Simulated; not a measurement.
# Ag, a composed functional: a self-consistent calculation at fixed positions

Program: an electronic-structure code (development build), plane waves with its own PAW datasets. The cell is a known structure type with other elements put in, at an estimated volume. It was generated, and needn't be a real material.

## Input

Lengths are in Å, energies in eV and positions fractional. Keys for the starting density, mixing and convergence are left out.

```yaml
crystal:
  lattice:
    - [-2.115572, 2.115572, 2.115572]
    - [2.115572, -2.115572, 2.115572]
    - [2.115572, 2.115572, -2.115572]
  atoms:
    - { symbol: Ag, position: [0.0, 0.0, 0.0] }
kpoints:
  mp_grid: { grid: [6, 6, 6], shift: [0.5, 0.5, 0.5] }
magnetization:
  spin_polarized: false
scf:
  occupations: { method: fermi_dirac, width: 0.0254 }
  lower_state_search: "off"
hamiltonian:
  pseudopotentials: { kind: paw }
  xc: { exchange: r2scan, correlation: pbesol }
basis:
  ecutwfc: 500
```

## Result

- Free energy: -7611.0249 eV per cell, -7611.0249 eV per atom (its zero depends on the PAW datasets)
- Energy extrapolated to zero smearing: -7611.0231 eV per cell
- Valence electrons: 19
- k-points at the start of the run: 14
- Spin: not polarised

Electrons near each atom are the smooth valence density's integral over a sphere (radii in Å: Ag 1.40). The spheres may overlap, only waves up to 11 Å⁻¹ are summed, and the values aren't ionic charges.

| Atom | Electrons |
|---|---|
| Ag 1 | 17.73 |

Long-wave Fourier components of the smooth valence density, as its integral over the cell times exp(-iG·r), in electrons:

| h k l | d, Å | Re | Im |
|---|---|---|---|
| 0 0 1 | 2.992 | 12.6 | 0.00 |
| 0 1 0 | 2.992 | 12.6 | 0.00 |
| 0 1 -1 | 2.992 | 12.6 | 0.00 |
| 1 0 0 | 2.992 | 12.6 | 0.00 |
| 1 0 -1 | 2.992 | 12.6 | 0.00 |
| 1 -1 0 | 2.992 | 12.6 | 0.00 |
| 1 1 -1 | 2.116 | 9.13 | 0.00 |
| 1 -1 1 | 2.116 | 9.13 | 0.00 |
| 1 -1 -1 | 2.116 | 9.13 | 0.00 |
| 0 2 -1 | 1.727 | 6.76 | 0.00 |
| 1 1 0 | 1.727 | 6.76 | 0.00 |
| 1 1 -2 | 1.727 | 6.76 | 0.00 |
| 2 0 -1 | 1.727 | 6.76 | 0.00 |
| 0 1 1 | 1.727 | 6.76 | 0.00 |

This state isn't known to be the ground state.
